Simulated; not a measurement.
# CrCo, PBEsol: a self-consistent calculation at fixed positions

Program: an electronic-structure code (development build), plane waves with its own PAW datasets. The cell is a known structure type with other elements put in, at an estimated volume. It was generated, and needn't be a real material.

## Input

Lengths are in Å, energies in eV and positions fractional. Keys for the starting density, mixing and convergence are left out.

```yaml
crystal:
  lattice:
    - [2.94651618, 0.0, 0.0]
    - [0.0, 2.94651618, 0.0]
    - [0.0, 0.0, 2.94651618]
  atoms:
    - { symbol: Cr, position: [0.0, 0.0, 0.0], spin: 1.66, spin_axis: [0.0, 0.0, 1.0] }
    - { symbol: Co, position: [0.5, 0.5, 0.5], spin: 1.66, spin_axis: [0.86603, 0.0, 0.5] }
kpoints:
  mp_grid: { grid: [6, 6, 6], shift: [0.5, 0.5, 0.5] }
magnetization:
  noncollinear: true
  spin_orbit: false
scf:
  occupations: { method: fermi_dirac }
hamiltonian:
  pseudopotentials: { kind: paw }
  xc: pbesol
basis:
  ecutwfc: 420
```

## Result

The moments were held by a constraint that the input above leaves out: spin_locking {"lock_directions": true}.

- Free energy: -8441.4861 eV per cell, -4220.7431 eV per atom (its zero depends on the PAW datasets)
- Energy extrapolated to zero smearing: -8441.4498 eV per cell
- Valence electrons: 31
- k-points at the start of the run: 10
- Spin: spinor wavefunctions
- Total spin moment of the cell: about (1.1, 0.0, 2.6) μB

Electrons near each atom are the smooth valence density's integral over a sphere (radii in Å: Cr 1.40, Co 1.39). The spheres may overlap, only waves up to 11 Å⁻¹ are summed, and the values aren't ionic charges. The spin moments are the program's own, under a smooth weight round each atom that overlaps its neighbours', so an atom can show some of a neighbour's spin and they needn't add up to the total.

| Atom | Electrons | Spin moment (x, y, z), μB |
|---|---|---|
| Cr 1 | 13.59 | 0.01, 0.00, 1.77 |
| Co 2 | 16.82 | 1.07, 0.00, 0.69 |

Long-wave Fourier components of the smooth valence density, as the integral over the cell of the density times exp(-iG·r), in electrons:

| h k l | d, Å | Re | Im |
|---|---|---|---|
| 0 0 1 | 2.946 | -3.22 | 0.00 |
| 0 1 0 | 2.946 | -3.22 | 0.00 |
| 1 0 0 | 2.946 | -3.22 | 0.00 |
| 0 1 1 | 2.083 | 16.7 | 0.00 |
| 0 1 -1 | 2.083 | 16.7 | 0.00 |
| 1 0 1 | 2.083 | 16.7 | 0.00 |
| 1 0 -1 | 2.083 | 16.7 | 0.00 |
| 1 1 0 | 2.083 | 16.7 | 0.00 |
| 1 -1 0 | 2.083 | 16.7 | 0.00 |
| 1 1 1 | 1.701 | -2.74 | 0.00 |
| 1 1 -1 | 1.701 | -2.74 | 0.00 |
| 1 -1 1 | 1.701 | -2.74 | 0.00 |
| 1 -1 -1 | 1.701 | -2.74 | 0.00 |
| 0 0 2 | 1.473 | 11.2 | 0.00 |
